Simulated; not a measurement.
# Tb2Sn2Ti2, a composed functional: a self-consistent calculation at fixed positions

Program: an electronic-structure code (development build), plane waves with its own PAW datasets. The cell is a known structure type with other elements put in, at an estimated volume. It was generated, and needn't be a real material.

## Input

Lengths are in Å, energies in eV and positions fractional. Keys for the starting density, mixing and convergence are left out.

```yaml
crystal:
  lattice:
    - [4.19015936, 0.0, 0.0]
    - [0.0, 4.19015936, 0.0]
    - [0.0, 0.0, 7.89600259]
  atoms:
    - { symbol: Tb, position: [0.25, 0.25, 0.658] }
    - { symbol: Tb, position: [0.75, 0.75, 0.342] }
    - { symbol: Sn, position: [0.25, 0.25, 0.257] }
    - { symbol: Sn, position: [0.75, 0.75, 0.743] }
    - { symbol: Ti, position: [0.75, 0.25, 0.0] }
    - { symbol: Ti, position: [0.25, 0.75, 0.0] }
kpoints:
  mp_grid: { grid: [4, 4, 3], shift: [0.0, 0.0, 0.5] }
magnetization:
  spin_polarized: false
scf:
  occupations: { method: methfessel_paxton, width: 0.2795 }
  lower_state_search: "off"
hamiltonian:
  pseudopotentials: { kind: paw }
  xc: { exchange: rpw86, correlation: pbe }
basis:
  ecutwfc: 420
```

## Result

- Free energy: -37196.1827 eV per cell, -6199.3638 eV per atom (its zero depends on the PAW datasets)
- Energy extrapolated to zero smearing: -37196.1417 eV per cell
- Valence electrons: 90
- k-points at the start of the run: 12
- Spin: not polarised

Electrons near each atom are the smooth valence density's integral over a sphere (radii in Å: Tb 1.40, Sn 1.40, Ti 1.40). The spheres may overlap, only waves up to 11 Å⁻¹ are summed, and the values aren't ionic charges.

| Atom | Electrons |
|---|---|
| Tb 1 | 16.93 |
| Tb 2 | 16.93 |
| Sn 3 | 12.58 |
| Sn 4 | 12.58 |
| Ti 5 | 10.79 |
| Ti 6 | 10.79 |

Long-wave Fourier components of the smooth valence density, as its integral over the cell times exp(-iG·r), in electrons:

| h k l | d, Å | Re | Im |
|---|---|---|---|
| 0 0 1 | 7.896 | 1.98 | 0.00 |
| 0 0 2 | 3.948 | -13.8 | 0.00 |
| 0 1 1 | 3.701 | 3.22 | 0.00 |
| 0 1 -1 | 3.701 | -3.22 | 0.00 |
| 1 0 1 | 3.701 | 3.22 | 0.00 |
| 1 0 -1 | 3.701 | -3.22 | 0.00 |
| 1 1 0 | 2.963 | -24.9 | 0.00 |
| 1 -1 0 | 2.963 | 24.9 | 0.00 |
| 0 1 2 | 2.873 | -19.0 | 0.00 |
| 0 1 -2 | 2.873 | 19.0 | 0.00 |
| 1 0 2 | 2.873 | -19.0 | 0.00 |
| 1 0 -2 | 2.873 | 19.0 | 0.00 |
| 1 1 1 | 2.774 | 26.2 | 0.00 |
| 1 1 -1 | 2.774 | 26.2 | 0.00 |

A later search on this cell and these settings reached a state 38 meV per atom lower, so the state above isn't the ground state.
